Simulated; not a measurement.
# CsNiF4C2, PBE: a self-consistent calculation at fixed positions

Program: an electronic-structure code (development build), plane waves with its own PAW datasets. The cell is a crystal's, with a point defect. It was generated, and needn't be a real material.

## Input

Lengths are in Å, energies in eV and positions fractional. Keys for the starting density, mixing and convergence are left out.

```yaml
crystal:
  lattice:
    - [1.873963, 3.305821, 0.001768]
    - [-1.89467, 3.317776, 0.007375]
    - [-0.016389, 0.015428, 11.095716]
  atoms:
    - { symbol: Cs, position: [0.984816, 0.03229, 0.50155] }
    - { symbol: Ni, position: [0.031236, 0.933006, 0.005031] }
    - { symbol: F, position: [0.661632, 0.61597, 0.383352] }
    - { symbol: F, position: [0.302202, 0.315809, 0.879604] }
    - { symbol: F, position: [0.679461, 0.651824, 0.121357] }
    - { symbol: F, position: [0.363353, 0.350935, 0.625657] }
    - { symbol: C, position: [0.690495, 0.647488, 0.243105] }
    - { symbol: C, position: [0.325307, 0.312923, 0.744716] }
kpoints:
  mp_grid: { grid: [6, 6, 2], shift: [0.5, 0.0, 0.0] }
magnetization:
  spin_polarized: false
scf:
  occupations: { method: fermi_dirac }
hamiltonian:
  pseudopotentials: { kind: paw }
  xc: pbe
basis:
  ecutwfc: 420
```

## Result

- Free energy: -15226.4361 eV per cell, -1903.3045 eV per atom (its zero depends on the PAW datasets)
- Energy extrapolated to zero smearing: -15226.2590 eV per cell
- Valence electrons: 63
- k-points at the start of the run: 36
- Spin: not polarised

Electrons near each atom are the smooth valence density's integral over a sphere (radii in Å: Cs 1.40, Ni 1.38, F 0.96, C 1.06). The spheres may overlap, only waves up to 11 Å⁻¹ are summed, and the values aren't ionic charges.

| Atom | Electrons |
|---|---|
| Cs 1 | 6.89 |
| Ni 2 | 16.84 |
| F 3 | 6.80 |
| F 4 | 6.68 |
| F 5 | 6.79 |
| F 6 | 6.90 |
| C 7 | 4.01 |
| C 8 | 4.15 |

Long-wave Fourier components of the smooth valence density, as its integral over the cell times exp(-iG·r), in electrons:

| h k l | d, Å | Re | Im |
|---|---|---|---|
| 0 0 1 | 11.096 | 9.42 | -0.23 |
| 0 0 2 | 5.548 | 17.2 | -1.47 |
| 0 0 3 | 3.699 | 10.4 | -1.88 |
| 1 1 0 | 3.312 | 5.48 | 1.32 |
| 0 1 0 | 3.284 | 1.25 | 3.47 |
| 1 0 0 | 3.267 | 4.79 | -2.02 |
| 1 1 1 | 3.176 | -9.80 | 1.10 |
| 1 1 -1 | 3.171 | 23.6 | 4.77 |
| 0 1 1 | 3.153 | 27.0 | 7.65 |
| 0 1 -1 | 3.146 | -5.27 | 5.06 |
| 1 0 -1 | 3.135 | -4.94 | -2.92 |
| 1 0 1 | 3.133 | 29.0 | -4.48 |
| 1 1 2 | 2.847 | 20.1 | 0.49 |
| 1 1 -2 | 2.840 | 15.2 | 4.09 |

This state isn't known to be the ground state.
